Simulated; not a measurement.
# Cs2CdF6V, PBE: a self-consistent calculation at fixed positions

Program: an electronic-structure code (development build), plane waves with its own PAW datasets. The cell is a known structure type with other elements put in, then strained and with its atoms displaced. It was generated, and needn't be a real material.

## Input

Lengths are in Å, energies in eV and positions fractional. Keys for the starting density, mixing and convergence are left out.

```yaml
crystal:
  lattice:
    - [0.03941, 4.493097, 4.457923]
    - [4.462752, 0.037933, 4.459401]
    - [4.496582, 4.528405, 0.004103]
  atoms:
    - { symbol: Cs, position: [0.241741, 0.256044, 0.238427] }
    - { symbol: Cs, position: [0.754216, 0.754706, 0.745519] }
    - { symbol: Cd, position: [0.493076, 0.486232, 0.512781] }
    - { symbol: F, position: [0.761916, 0.236698, 0.224435] }
    - { symbol: F, position: [0.227071, 0.768561, 0.223717] }
    - { symbol: F, position: [0.225047, 0.768684, 0.798655] }
    - { symbol: F, position: [0.792948, 0.221264, 0.787361] }
    - { symbol: F, position: [0.216875, 0.216527, 0.780906] }
    - { symbol: F, position: [0.778218, 0.784175, 0.229906] }
    - { symbol: V, position: [0.994251, 0.002746, 0.993357] }
kpoints:
  mp_grid: { grid: [4, 4, 4], shift: [0.5, 0.5, 0.5] }
magnetization:
  spin_polarized: true
  magnetic_field: 30.27
scf:
  occupations: { method: fermi_dirac }
hamiltonian:
  pseudopotentials: { kind: paw }
  xc: pbe
basis:
  ecutwfc: 420
```

## Result

- Free energy: -27366.9124 eV per cell, -2736.6912 eV per atom (its zero depends on the PAW datasets)
- Energy extrapolated to zero smearing: -27366.7968 eV per cell
- Valence electrons: 93
- k-points at the start of the run: 32
- Spin: collinear
- Total spin moment of the cell: about 2.8 μB

Electrons near each atom are the smooth valence density's integral over a sphere (radii in Å: Cs 1.40, Cd 1.40, F 0.96, V 1.40). The spheres may overlap, only waves up to 11 Å⁻¹ are summed, and the values aren't ionic charges. The spin moments are the program's own, from other spheres that don't overlap.

| Atom | Electrons | Spin moment, μB |
|---|---|---|
| Cs 1 | 6.71 | 0.01 |
| Cs 2 | 6.70 | 0.01 |
| Cd 3 | 18.52 | 0.15 |
| F 4 | 6.69 | 0.03 |
| F 5 | 6.68 | 0.02 |
| F 6 | 6.71 | 0.03 |
| F 7 | 6.74 | 0.03 |
| F 8 | 6.71 | 0.03 |
| F 9 | 6.71 | 0.03 |
| V 10 | 12.96 | 1.50 |

Long-wave Fourier components of the smooth valence density, as its integral over the cell times exp(-iG·r), in electrons:

| h k l | d, Å | Re | Im |
|---|---|---|---|
| 1 1 1 | 5.192 | 2.26 | -0.68 |
| 0 0 1 | 5.186 | 1.62 | 1.39 |
| 0 1 0 | 5.134 | -0.38 | -1.59 |
| 1 0 0 | 5.131 | 0.77 | -0.44 |
| 1 0 1 | 4.491 | 29.7 | 0.00 |
| 0 1 1 | 4.460 | 29.3 | 0.74 |
| 1 1 0 | 4.457 | 29.5 | 2.29 |
| 1 1 2 | 3.191 | 20.2 | 2.60 |
| 2 1 1 | 3.164 | 19.9 | 3.65 |
| 0 1 -1 | 3.163 | 18.9 | 0.84 |
| 1 2 1 | 3.154 | 19.2 | 2.78 |
| 1 0 -1 | 3.150 | 19.0 | -0.62 |
| 1 -1 0 | 3.139 | 18.6 | 0.72 |
| 2 1 2 | 2.718 | -4.49 | 1.67 |

This state isn't known to be the ground state.
